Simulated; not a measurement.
# SbTh, PBE: a self-consistent calculation at fixed positions

Program: an electronic-structure code (development build), plane waves with its own PAW datasets. The cell is a known structure type with other elements put in, at an estimated volume. It was generated, and needn't be a real material.

## Input

Lengths are in Å, energies in eV and positions fractional. Keys for the starting density, mixing and convergence are left out.

```yaml
crystal:
  lattice:
    - [0.0, 3.193948, 3.193948]
    - [3.193948, 0.0, 3.193948]
    - [3.193948, 3.193948, 0.0]
  atoms:
    - { symbol: Sb, position: [0.5, 0.5, 0.5] }
    - { symbol: Th, position: [0.0, 0.0, 0.0] }
kpoints:
  mp_grid: { grid: [5, 5, 5], shift: [0.0, 0.0, 0.0] }
magnetization:
  spin_polarized: false
scf:
  occupations: { method: fermi_dirac }
  lower_state_search: "off"
hamiltonian:
  pseudopotentials: { kind: paw }
  xc: pbe
basis:
  ecutwfc: 420
```

## Result

- Free energy: -19720.0200 eV per cell, -9860.0100 eV per atom (its zero depends on the PAW datasets)
- Energy extrapolated to zero smearing: -19719.9970 eV per cell
- Valence electrons: 27
- k-points at the start of the run: 10
- Spin: not polarised

Electrons near each atom are the smooth valence density's integral over a sphere (radii in Å: Sb 1.40, Th 1.40). The spheres may overlap, only waves up to 11 Å⁻¹ are summed, and the values aren't ionic charges.

| Atom | Electrons |
|---|---|
| Sb 1 | 13.33 |
| Th 2 | 8.49 |

Long-wave Fourier components of the smooth valence density, as its integral over the cell times exp(-iG·r), in electrons:

| h k l | d, Å | Re | Im |
|---|---|---|---|
| 0 0 1 | 3.688 | -5.03 | 0.00 |
| 0 1 0 | 3.688 | -5.03 | 0.00 |
| 1 0 0 | 3.688 | -5.03 | 0.00 |
| 1 1 1 | 3.688 | -5.03 | 0.00 |
| 0 1 1 | 3.194 | 13.6 | 0.00 |
| 1 0 1 | 3.194 | 13.6 | 0.00 |
| 1 1 0 | 3.194 | 13.6 | 0.00 |
| 1 2 1 | 2.259 | 8.50 | 0.00 |
| 2 1 1 | 2.259 | 8.50 | 0.00 |
| 0 1 -1 | 2.259 | 8.50 | 0.00 |
| 1 0 -1 | 2.259 | 8.50 | 0.00 |
| 1 1 2 | 2.259 | 8.50 | 0.00 |
| 1 -1 0 | 2.259 | 8.50 | 0.00 |
| 0 1 2 | 1.926 | -4.63 | 0.00 |

This state isn't known to be the ground state.
